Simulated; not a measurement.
# Te2Zr2, PBE: a self-consistent calculation at fixed positions

Program: an electronic-structure code (development build), plane waves with its own PAW datasets. The cell is strained, with displaced atoms. It was generated, and needn't be a real material.

## Input

Lengths are in Å, energies in eV and positions fractional. Keys for the starting density, mixing and convergence are left out.

```yaml
crystal:
  lattice:
    - [2.020214, 3.518017, 0.005068]
    - [-2.034819, 3.526449, -0.009513]
    - [0.024511, -0.004314, 6.893352]
  atoms:
    - { symbol: Te, position: [0.001658, 0.001283, 0.004678] }
    - { symbol: Te, position: [0.987324, 0.015297, 0.499242] }
    - { symbol: Zr, position: [0.333468, 0.335674, 0.241384] }
    - { symbol: Zr, position: [0.66757, 0.668671, 0.750471] }
kpoints:
  mp_grid: { grid: [5, 5, 3], shift: [0.5, 0.5, 0.5] }
magnetization:
  spin_polarized: false
scf:
  occupations: { method: fermi_dirac }
  lower_state_search: "off"
hamiltonian:
  pseudopotentials: { kind: paw }
  xc: pbe
basis:
  ecutwfc: 420
```

## Result

- Free energy: -22329.4610 eV per cell, -5582.3652 eV per atom (its zero depends on the PAW datasets)
- Energy extrapolated to zero smearing: -22329.3954 eV per cell
- Valence electrons: 56
- k-points at the start of the run: 38
- Spin: not polarised

Electrons near each atom are the smooth valence density's integral over a sphere (radii in Å: Te 1.40, Zr 1.40). The spheres may overlap, only waves up to 11 Å⁻¹ are summed, and the values aren't ionic charges.

| Atom | Electrons |
|---|---|
| Te 1 | 14.39 |
| Te 2 | 14.35 |
| Zr 3 | 10.09 |
| Zr 4 | 10.05 |

Long-wave Fourier components of the smooth valence density, as the integral over the cell of the density times exp(-iG·r), in electrons:

| h k l | d, Å | Re | Im |
|---|---|---|---|
| 0 0 1 | 6.893 | 0.58 | -0.47 |
| 1 1 0 | 3.522 | 14.3 | -0.25 |
| 0 1 0 | 3.521 | 14.3 | -1.03 |
| 1 0 0 | 3.508 | 14.3 | 0.76 |
| 0 0 2 | 3.447 | 7.22 | -1.24 |
| 0 1 -1 | 3.144 | 10.5 | 0.78 |
| 1 1 -1 | 3.138 | -10.8 | 0.78 |
| 1 1 1 | 3.135 | 10.5 | -0.25 |
| 1 0 1 | 3.134 | -10.8 | -1.46 |
| 0 1 1 | 3.127 | -10.8 | 0.39 |
| 1 0 -1 | 3.119 | 10.5 | -0.87 |
| 0 1 -2 | 2.471 | 20.5 | -0.76 |
| 1 0 2 | 2.465 | 19.5 | 0.33 |
| 1 1 -2 | 2.465 | 19.5 | -0.17 |

This state isn't known to be the ground state.
